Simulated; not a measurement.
# Cd2Cl2O2H2Be, a composed functional: a self-consistent calculation at fixed positions

Program: an electronic-structure code (development build), plane waves with its own PAW datasets. The cell is a crystal's, with a point defect. It was generated, and needn't be a real material.

## Input

Lengths are in Å, energies in eV and positions fractional. Keys for the starting density, mixing and convergence are left out.

```yaml
crystal:
  lattice:
    - [1.83031, 3.179029, 0.042036]
    - [-1.901339, 3.220037, 0.039222]
    - [0.007898, 0.131642, 10.53935]
  atoms:
    - { symbol: Cd, position: [0.334047, 0.341601, 0.993222] }
    - { symbol: Cd, position: [0.666301, 0.641497, 0.49024] }
    - { symbol: Cl, position: [0.28554, 0.375967, 0.336523] }
    - { symbol: Cl, position: [0.683943, 0.676727, 0.844769] }
    - { symbol: O, position: [0.011828, 0.998152, 0.100177] }
    - { symbol: O, position: [0.048357, 0.96863, 0.59959] }
    - { symbol: H, position: [0.994312, 0.968387, 0.01371] }
    - { symbol: H, position: [0.023501, 0.999418, 0.514095] }
    - { symbol: Be, position: [0.343372, 0.32251, 0.698904] }
kpoints:
  mp_grid: { grid: [6, 6, 2], shift: [0.0, 0.0, 0.5] }
magnetization:
  spin_polarized: false
scf:
  occupations: { method: cold, width: 0.0215 }
  lower_state_search: "off"
hamiltonian:
  pseudopotentials: { kind: paw }
  xc: { exchange: r2scan, correlation: pbe }
basis:
  ecutwfc: 500
```

## Result

- Free energy: -19963.0679 eV per cell, -2218.1187 eV per atom (its zero depends on the PAW datasets)
- Energy extrapolated to zero smearing: -19963.0675 eV per cell
- Valence electrons: 70
- k-points at the start of the run: 36
- Spin: not polarised

Electrons near each atom are the smooth valence density's integral over a sphere (radii in Å: Cd 1.40, Cl 1.28, O 0.95, H 0.66, Be 1.31). The spheres may overlap, only waves up to 11 Å⁻¹ are summed, and the values aren't ionic charges.

| Atom | Electrons |
|---|---|
| Cd 1 | 18.65 |
| Cd 2 | 18.71 |
| Cl 3 | 6.25 |
| Cl 4 | 6.30 |
| O 5 | 5.81 |
| O 6 | 5.87 |
| H 7 | 1.24 |
| H 8 | 1.28 |
| Be 9 | 1.24 |

Long-wave Fourier components of the smooth valence density, as its integral over the cell times exp(-iG·r), in electrons:

| h k l | d, Å | Re | Im |
|---|---|---|---|
| 0 0 1 | 10.537 | -0.29 | 0.99 |
| 0 0 2 | 5.268 | 33.5 | 2.10 |
| 0 0 3 | 3.512 | 0.73 | -0.37 |
| 0 1 0 | 3.254 | -10.9 | 0.45 |
| 1 1 0 | 3.198 | -5.52 | -0.51 |
| 1 0 0 | 3.192 | -6.54 | -2.45 |
| 0 1 1 | 3.119 | -2.01 | -18.6 |
| 0 1 -1 | 3.100 | 5.66 | -20.1 |
| 1 1 1 | 3.082 | 1.87 | 21.5 |
| 1 0 1 | 3.067 | -3.70 | -19.6 |
| 1 0 -1 | 3.043 | 3.41 | -17.9 |
| 1 1 -1 | 3.039 | -4.77 | 22.3 |
| 0 1 2 | 2.783 | -9.89 | -13.3 |
| 1 1 2 | 2.765 | -5.23 | -13.7 |

This state isn't known to be the ground state.
